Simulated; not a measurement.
# Ge4Ba4Ag8Se16S, a composed functional: a self-consistent calculation at fixed positions

Program: an electronic-structure code (development build), plane waves with its own PAW datasets. The cell is a crystal's, with a point defect. It was generated, and needn't be a real material.

## Input

Lengths are in Å, energies in eV and positions fractional. Keys for the starting density, mixing and convergence are left out.

```yaml
crystal:
  lattice:
    - [-6.985336, 0.317119, 8.608908]
    - [7.23348, 0.148305, 8.821121]
    - [-0.086858, 7.244215, 0.204797]
  atoms:
    - { symbol: Ge, position: [0.26292, 0.230848, 0.029718] }
    - { symbol: Ge, position: [0.241606, 0.747826, 0.512544] }
    - { symbol: Ge, position: [0.731456, 0.254031, 0.488569] }
    - { symbol: Ge, position: [0.75392, 0.755114, 0.964246] }
    - { symbol: Ba, position: [0.006953, 0.001744, 0.011078] }
    - { symbol: Ba, position: [0.009019, 0.499836, 0.494839] }
    - { symbol: Ba, position: [0.502634, 0.026177, 0.525292] }
    - { symbol: Ba, position: [0.508673, 0.511371, 0.995861] }
    - { symbol: Ag, position: [0.107926, 0.101435, 0.475291] }
    - { symbol: Ag, position: [0.116853, 0.605307, 0.997261] }
    - { symbol: Ag, position: [0.613182, 0.09617, 0.995334] }
    - { symbol: Ag, position: [0.6136, 0.616078, 0.50488] }
    - { symbol: Ag, position: [0.408489, 0.412508, 0.488207] }
    - { symbol: Ag, position: [0.406376, 0.881893, 0.004304] }
    - { symbol: Ag, position: [0.887406, 0.412388, 0.992087] }
    - { symbol: Ag, position: [0.915511, 0.885076, 0.487889] }
    - { symbol: Se, position: [0.237081, 0.426628, 0.209102] }
    - { symbol: Se, position: [0.230813, 0.943576, 0.697962] }
    - { symbol: Se, position: [0.740945, 0.429707, 0.680015] }
    - { symbol: Se, position: [0.728317, 0.906479, 0.205491] }
    - { symbol: Se, position: [0.428488, 0.227227, 0.778502] }
    - { symbol: Se, position: [0.445846, 0.712951, 0.312841] }
    - { symbol: Se, position: [0.912171, 0.240761, 0.287309] }
    - { symbol: Se, position: [0.932189, 0.722385, 0.841633] }
    - { symbol: Se, position: [0.058604, 0.260372, 0.820169] }
    - { symbol: Se, position: [0.059011, 0.769091, 0.2944] }
    - { symbol: Se, position: [0.563813, 0.2641, 0.341203] }
    - { symbol: Se, position: [0.569546, 0.781624, 0.8185] }
    - { symbol: Se, position: [0.266912, 0.060902, 0.182045] }
    - { symbol: Se, position: [0.271933, 0.590624, 0.68135] }
    - { symbol: Se, position: [0.761786, 0.05817, 0.720905] }
    - { symbol: Se, position: [0.769647, 0.58805, 0.214138] }
    - { symbol: S, position: [0.592443, 0.271319, 0.677688] }
kpoints:
  mp_grid: { grid: [2, 2, 3], shift: [0.5, 0.0, 0.0] }
magnetization:
  spin_polarized: false
scf:
  occupations: { method: fermi_dirac }
  lower_state_search: "off"
hamiltonian:
  pseudopotentials: { kind: paw }
  xc: { exchange: rpw86, correlation: lda }
basis:
  ecutwfc: 420
```

## Result

- Free energy: -192845.9171 eV per cell, -5843.8157 eV per atom (its zero depends on the PAW datasets)
- Energy extrapolated to zero smearing: -192845.7778 eV per cell
- Valence electrons: 510
- k-points at the start of the run: 6
- Spin: not polarised

Electrons near each atom are the smooth valence density's integral over a sphere (radii in Å: Ge 1.40, Ba 1.40, Ag 1.40, Se 1.40, S 1.32). The spheres may overlap, only waves up to 11 Å⁻¹ are summed, and the values aren't ionic charges.

| Atom | Electrons |
|---|---|
| Ge 1 | 13.00 |
| Ge 2 | 13.08 |
| Ge 3 | 13.68 |
| Ge 4 | 13.35 |
| Ba 5 | 7.33 |
| Ba 6 | 7.32 |
| Ba 7 | 7.37 |
| Ba 8 | 7.31 |
| Ag 9 | 17.98 |
| Ag 10 | 18.02 |
| Ag 11 | 18.02 |
| Ag 12 | 18.10 |
| Ag 13 | 18.09 |
| Ag 14 | 18.12 |
| Ag 15 | 18.01 |
| Ag 16 | 18.10 |
| Se 17 | 15.05 |
| Se 18 | 15.02 |
| Se 19 | 15.13 |
| Se 20 | 15.03 |
| Se 21 | 15.43 |
| Se 22 | 15.09 |
| Se 23 | 15.02 |
| Se 24 | 15.36 |
| Se 25 | 14.98 |
| Se 26 | 15.19 |
| Se 27 | 15.41 |
| Se 28 | 15.24 |
| Se 29 | 15.25 |
| Se 30 | 15.32 |
| Se 31 | 15.08 |
| Se 32 | 15.06 |
| S 33 | 6.05 |

Long-wave Fourier components of the smooth valence density, as its integral over the cell times exp(-iG·r), in electrons:

| h k l | d, Å | Re | Im |
|---|---|---|---|
| 0 1 0 | 11.174 | -0.03 | 5.88 |
| 1 0 0 | 10.848 | -8.21 | 8.22 |
| 1 1 0 | 8.702 | 1.03 | 3.62 |
| 0 0 1 | 7.234 | -3.08 | 0.31 |
| 1 -1 0 | 7.106 | -0.07 | -12.0 |
| 1 0 1 | 6.174 | 5.08 | -8.17 |
| 0 1 1 | 6.117 | 12.8 | 12.9 |
| 0 1 -1 | 6.029 | 7.38 | 4.79 |
| 1 0 -1 | 5.875 | 16.2 | 9.69 |
| 1 1 1 | 5.721 | -101 | -5.47 |
| 0 2 0 | 5.587 | -32.0 | -9.19 |
| 1 2 0 | 5.429 | -6.32 | -7.22 |
| 2 0 0 | 5.424 | -20.5 | -7.85 |
| 1 1 -1 | 5.417 | -95.8 | -9.88 |

This state isn't known to be the ground state.
